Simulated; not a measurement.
# Fe3Ge, a composed functional: a self-consistent calculation at fixed positions

Program: an electronic-structure code (development build), plane waves with its own PAW datasets. The cell is a known structure type with other elements put in, at an estimated volume. It was generated, and needn't be a real material.

## Input

Lengths are in Å, energies in eV and positions fractional. Keys for the starting density, mixing and convergence are left out.

```yaml
crystal:
  lattice:
    - [3.65989, 0.0, 0.0]
    - [0.0, 3.65989, 0.0]
    - [0.0, 0.0, 3.65989]
  atoms:
    - { symbol: Fe, position: [0.0, 0.5, 0.5] }
    - { symbol: Fe, position: [0.5, 0.0, 0.5] }
    - { symbol: Fe, position: [0.5, 0.5, 0.0] }
    - { symbol: Ge, position: [0.0, 0.0, 0.0] }
kpoints:
  mp_grid: { grid: [5, 5, 5], shift: [0.5, 0.5, 0.5] }
magnetization:
  spin_polarized: false
scf:
  occupations: { method: fermi_dirac }
  lower_state_search: "off"
hamiltonian:
  pseudopotentials: { kind: paw }
  xc:
    exchange: { pbe: { weight: 1.0, kappa: 0.782, mu: 0.1324 } }
    correlation: lda
basis:
  ecutwfc: 420
```

## Result

- Free energy: -17712.6761 eV per cell, -4428.1690 eV per atom (its zero depends on the PAW datasets)
- Energy extrapolated to zero smearing: -17712.4912 eV per cell
- Valence electrons: 62
- k-points at the start of the run: 10
- Spin: not polarised

Electrons near each atom are the smooth valence density's integral over a sphere (radii in Å: Fe 1.40, Ge 1.40). The spheres may overlap, only waves up to 11 Å⁻¹ are summed, and the values aren't ionic charges.

| Atom | Electrons |
|---|---|
| Fe 1 | 15.94 |
| Fe 2 | 15.94 |
| Fe 3 | 15.94 |
| Ge 4 | 13.39 |

Long-wave Fourier components of the smooth valence density, as its integral over the cell times exp(-iG·r), in electrons:

| h k l | d, Å | Re | Im |
|---|---|---|---|
| 0 0 1 | 3.660 | -1.99 | 0.00 |
| 0 1 0 | 3.660 | -1.99 | 0.00 |
| 1 0 0 | 3.660 | -1.99 | 0.00 |
| 0 1 1 | 2.588 | -1.59 | 0.00 |
| 0 1 -1 | 2.588 | -1.59 | 0.00 |
| 1 0 1 | 2.588 | -1.59 | 0.00 |
| 1 0 -1 | 2.588 | -1.59 | 0.00 |
| 1 1 0 | 2.588 | -1.59 | 0.00 |
| 1 -1 0 | 2.588 | -1.59 | 0.00 |
| 1 1 1 | 2.113 | 34.1 | 0.00 |
| 1 1 -1 | 2.113 | 34.1 | 0.00 |
| 1 -1 1 | 2.113 | 34.1 | 0.00 |
| 1 -1 -1 | 2.113 | 34.1 | 0.00 |
| 0 0 2 | 1.830 | 29.7 | 0.00 |

This state isn't known to be the ground state.
